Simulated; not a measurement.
# HgIr2, a composed functional: a self-consistent calculation at fixed positions

Program: an electronic-structure code (development build), plane waves with its own PAW datasets. The cell is disordered. It was generated, and needn't be a real material.

## Input

Lengths are in Å, energies in eV and positions fractional. Keys for the starting density, mixing and convergence are left out.

```yaml
crystal:
  lattice:
    - [3.849936, 0.527414, 0.012773]
    - [0.173432, 3.524508, -0.016478]
    - [-0.668691, 0.472922, 3.762724]
  atoms:
    - { symbol: Hg, position: [0.173481, 0.926387, 0.145688] }
    - { symbol: Ir, position: [0.644459, 0.324049, 0.292355] }
    - { symbol: Ir, position: [0.634562, 0.789203, 0.754939] }
kpoints:
  mp_grid: { grid: [5, 5, 5], shift: [0.5, 0.5, 0.5] }
magnetization:
  spin_polarized: false
scf:
  occupations: { method: fermi_dirac }
  lower_state_search: "off"
hamiltonian:
  pseudopotentials: { kind: paw }
  xc: { exchange: r2scan, correlation: pbe }
basis:
  ecutwfc: 500
```

## Result

- Free energy: -37715.3501 eV per cell, -12571.7834 eV per atom (its zero depends on the PAW datasets)
- Energy extrapolated to zero smearing: -37715.2970 eV per cell
- Valence electrons: 54
- k-points at the start of the run: 63
- Spin: not polarised

Electrons near each atom are the smooth valence density's integral over a sphere (radii in Å: Hg 1.40, Ir 1.40). The spheres may overlap, only waves up to 11 Å⁻¹ are summed, and the values aren't ionic charges.

| Atom | Electrons |
|---|---|
| Hg 1 | 19.24 |
| Ir 2 | 16.44 |
| Ir 3 | 16.31 |

Long-wave Fourier components of the smooth valence density, as its integral over the cell times exp(-iG·r), in electrons:

| h k l | d, Å | Re | Im |
|---|---|---|---|
| 0 0 1 | 3.768 | 6.13 | -11.1 |
| 1 0 0 | 3.760 | -8.51 | 5.40 |
| 0 1 0 | 3.433 | 10.0 | 6.97 |
| 1 0 -1 | 2.932 | 13.3 | -3.25 |
| 1 1 0 | 2.841 | 10.5 | -9.45 |
| 0 1 1 | 2.738 | -5.12 | 3.51 |
| 1 0 1 | 2.454 | -3.10 | -11.3 |
| 0 1 -1 | 2.376 | 16.7 | 6.57 |
| 1 -1 0 | 2.311 | 1.17 | -10.1 |
| 1 1 -1 | 2.286 | 2.31 | 15.4 |
| 1 1 1 | 2.251 | 2.81 | -22.4 |
| 1 -1 -1 | 2.178 | 19.2 | -9.95 |
| 0 0 2 | 1.884 | -11.3 | -3.90 |
| 2 0 0 | 1.880 | -5.82 | -15.6 |

This state isn't known to be the ground state.
